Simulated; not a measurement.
# NiGa, a composed functional: a self-consistent calculation at fixed positions

Program: an electronic-structure code (development build), plane waves with its own PAW datasets. The cell matches entry 1523760 of the Crystallography Open Database, at 1.032 times its volume per atom.

## Input

Lengths are in Å, energies in eV and positions fractional. Keys for the starting density, mixing and convergence are left out.

```yaml
crystal:
  lattice:
    - [2.91604, 0.0, 0.0]
    - [0.0, 2.91604, 0.0]
    - [0.0, 0.0, 2.91604]
  atoms:
    - { symbol: Ni, position: [0.5, 0.5, 0.5], spin: 2.0 }
    - { symbol: Ga, position: [0.0, 0.0, 0.0] }
kpoints:
  mp_grid: { grid: [6, 6, 6], shift: [0, 0, 0] }
magnetization:
  spin_polarized: true
scf:
  occupations: { method: fermi_dirac, width: 0.0284 }
hamiltonian:
  pseudopotentials: { kind: paw }
  xc: { preset: r2scan0, exx: 0.067 }
basis:
  ecutwfc: 500
```

## Result

- Free energy: -9635.0835 eV per cell, -4817.5417 eV per atom (its zero depends on the PAW datasets)
- Energy extrapolated to zero smearing: -9635.0821 eV per cell
- Valence electrons: 31
- k-points at the start of the run: 20
- Spin: collinear
- Total spin moment of the cell: about 0.1 μB

Electrons near each atom are the smooth valence density's integral over a sphere (radii in Å: Ni 1.38, Ga 1.40). The spheres may overlap, only waves up to 11 Å⁻¹ are summed, and the values aren't ionic charges. The spin moments are the program's own, from other spheres that don't overlap.

| Atom | Electrons | Spin moment, μB |
|---|---|---|
| Ni 1 | 18.09 | 0.09 |
| Ga 2 | 12.53 | 0.01 |

Long-wave Fourier components of the smooth valence density, as its integral over the cell times exp(-iG·r), in electrons:

| h k l | d, Å | Re | Im |
|---|---|---|---|
| 0 0 1 | 2.916 | -4.56 | 0.00 |
| 0 1 0 | 2.916 | -4.56 | 0.00 |
| 1 0 0 | 2.916 | -4.56 | 0.00 |
| 0 1 1 | 2.062 | 17.8 | 0.00 |
| 0 1 -1 | 2.062 | 17.8 | 0.00 |
| 1 0 1 | 2.062 | 17.8 | 0.00 |
| 1 0 -1 | 2.062 | 17.8 | 0.00 |
| 1 1 0 | 2.062 | 17.8 | 0.00 |
| 1 -1 0 | 2.062 | 17.8 | 0.00 |
| 1 1 1 | 1.684 | -2.95 | 0.00 |
| 1 1 -1 | 1.684 | -2.95 | 0.00 |
| 1 -1 1 | 1.684 | -2.95 | 0.00 |
| 1 -1 -1 | 1.684 | -2.95 | 0.00 |
| 0 0 2 | 1.458 | 12.9 | 0.00 |

This state isn't known to be the ground state.
